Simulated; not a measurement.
# Au4Si6, PBE: a self-consistent calculation at fixed positions

Program: an electronic-structure code (development build), plane waves with its own PAW datasets. The system is an isolated atom, molecule or cluster in a periodic box.

## Input

Lengths are in Å, energies in eV and positions fractional. Keys for the starting density, mixing and convergence are left out.

```yaml
crystal:
  lattice:
    - [17.449107, 0.0, 0.0]
    - [0.0, 17.449107, 0.0]
    - [0.0, 0.0, 17.449107]
  atoms:
    - { symbol: Au, position: [0.5, 0.5, 0.5] }
    - { symbol: Au, position: [0.5, 0.358270022, 0.5] }
    - { symbol: Si, position: [0.462851278, 0.429135011, 0.621638924] }
    - { symbol: Si, position: [0.462851278, 0.429135011, 0.378361076] }
    - { symbol: Si, position: [0.636481175, 0.559310915, 0.5] }
    - { symbol: Si, position: [0.636481175, 0.684094917, 0.5] }
    - { symbol: Au, position: [0.5, 0.5, 0.256722153] }
    - { symbol: Au, position: [0.5, 0.358270022, 0.256722153] }
    - { symbol: Si, position: [0.636481175, 0.298959107, 0.5] }
    - { symbol: Si, position: [0.406320614, 0.621702916, 0.5] }
kpoints:
  mp_grid: { grid: [1, 1, 1], shift: [0.0, 0.0, 0.0] }
magnetization:
  spin_polarized: false
scf:
  occupations: { method: gaussian, width: 0.028 }
  lower_state_search: "off"
hamiltonian:
  pseudopotentials: { kind: paw }
  xc: pbe
basis:
  ecutwfc: 420
```

## Result

- Free energy: -56393.7938 eV per cell, -5639.3794 eV per atom (its zero depends on the PAW datasets)
- Energy extrapolated to zero smearing: -56393.7863 eV per cell
- Valence electrons: 100
- k-points at the start of the run: 1
- Spin: not polarised

Electrons near each atom are the smooth valence density's integral over a sphere (radii in Å: Au 1.40, Si 1.40). The spheres may overlap, only waves up to 11 Å⁻¹ are summed, and the values aren't ionic charges.

| Atom | Electrons |
|---|---|
| Au 1 | 17.97 |
| Au 2 | 17.93 |
| Si 3 | 2.83 |
| Si 4 | 3.09 |
| Si 5 | 3.08 |
| Si 6 | 2.93 |
| Au 7 | 17.79 |
| Au 8 | 17.79 |
| Si 9 | 2.62 |
| Si 10 | 2.57 |

Long-wave Fourier components of the smooth valence density, as its integral over the cell times exp(-iG·r), in electrons:

| h k l | d, Å | Re | Im |
|---|---|---|---|
| 0 0 1 | 17.449 | -59.8 | -37.4 |
| 0 1 0 | 17.449 | -76.9 | -28.4 |
| 1 0 0 | 17.449 | -93.0 | 4.92 |
| 0 1 1 | 12.338 | 30.4 | 43.4 |
| 0 1 -1 | 12.338 | 59.0 | -16.6 |
| 1 0 1 | 12.338 | 53.8 | 31.6 |
| 1 0 -1 | 12.338 | 53.9 | -42.0 |
| 1 1 0 | 12.338 | 72.2 | 27.1 |
| 1 -1 0 | 12.338 | 73.0 | -30.5 |
| 1 1 1 | 10.074 | -26.8 | -41.5 |
| 1 1 -1 | 10.074 | -55.1 | 17.5 |
| 1 -1 1 | 10.074 | -55.4 | -13.6 |
| 1 -1 -1 | 10.074 | -27.2 | 45.6 |
| 0 0 2 | 8.725 | 13.8 | 3.12 |

This state isn't known to be the ground state.
